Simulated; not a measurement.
# N3Ho3B, PBE: a self-consistent calculation at fixed positions

Program: an electronic-structure code (development build), plane waves with its own PAW datasets. The cell is a known structure type with other elements put in, then strained and with its atoms displaced. It was generated, and needn't be a real material.

## Input

Lengths are in Å, energies in eV and positions fractional. Keys for the starting density, mixing and convergence are left out.

```yaml
crystal:
  lattice:
    - [3.453482, 0.001104, 0.000593]
    - [0.001104, 3.447382, -0.002936]
    - [0.001372, -0.006793, 7.99197]
  atoms:
    - { symbol: "N", position: [0.011943, 0.006745, 0.333755] }
    - { symbol: "N", position: [0.000702, 0.003332, 0.663505] }
    - { symbol: Ho, position: [0.506885, 0.512758, 0.273012] }
    - { symbol: Ho, position: [0.50661, 0.509688, 0.713658] }
    - { symbol: "N", position: [0.493682, 0.482301, 0.99943] }
    - { symbol: Ho, position: [0.009596, 0.00948, 0.998287] }
    - { symbol: B, position: [0.011116, 0.004546, 0.489797] }
kpoints:
  mp_grid: { grid: [5, 5, 3], shift: [0.5, 0.5, 0.0] }
magnetization:
  spin_polarized: false
scf:
  occupations: { method: fermi_dirac }
  lower_state_search: "off"
hamiltonian:
  pseudopotentials: { kind: paw }
  xc: pbe
basis:
  ecutwfc: 420
```

## Result

- Free energy: -35266.7580 eV per cell, -5038.1083 eV per atom (its zero depends on the PAW datasets)
- Energy extrapolated to zero smearing: -35265.8626 eV per cell
- Valence electrons: 81
- k-points at the start of the run: 38
- Spin: not polarised

Electrons near each atom are the smooth valence density's integral over a sphere (radii in Å: N 1.02, Ho 1.40, B 1.15). The spheres may overlap, only waves up to 11 Å⁻¹ are summed, and the values aren't ionic charges.

| Atom | Electrons |
|---|---|
| N 1 | 5.28 |
| N 2 | 5.10 |
| Ho 3 | 19.25 |
| Ho 4 | 19.18 |
| N 5 | 4.90 |
| Ho 6 | 19.16 |
| B 7 | 4.67 |

Long-wave Fourier components of the smooth valence density, as its integral over the cell times exp(-iG·r), in electrons:

| h k l | d, Å | Re | Im |
|---|---|---|---|
| 0 0 1 | 7.992 | 9.60 | -0.28 |
| 0 0 2 | 3.996 | -11.7 | -1.98 |
| 1 0 0 | 3.454 | -9.54 | -0.21 |
| 0 1 0 | 3.447 | -9.46 | 0.49 |
| 1 0 1 | 3.171 | 10.3 | -0.73 |
| 1 0 -1 | 3.170 | 10.7 | -1.21 |
| 0 1 -1 | 3.167 | 10.3 | -1.67 |
| 0 1 1 | 3.163 | 10.7 | -1.24 |
| 0 0 3 | 2.664 | 34.2 | 2.01 |
| 1 0 2 | 2.613 | 30.4 | 0.48 |
| 1 0 -2 | 2.612 | 29.8 | -4.03 |
| 0 1 -2 | 2.612 | 29.9 | -4.88 |
| 0 1 2 | 2.608 | 30.1 | -0.35 |
| 1 1 0 | 2.441 | 43.9 | -4.05 |

This state isn't known to be the ground state.
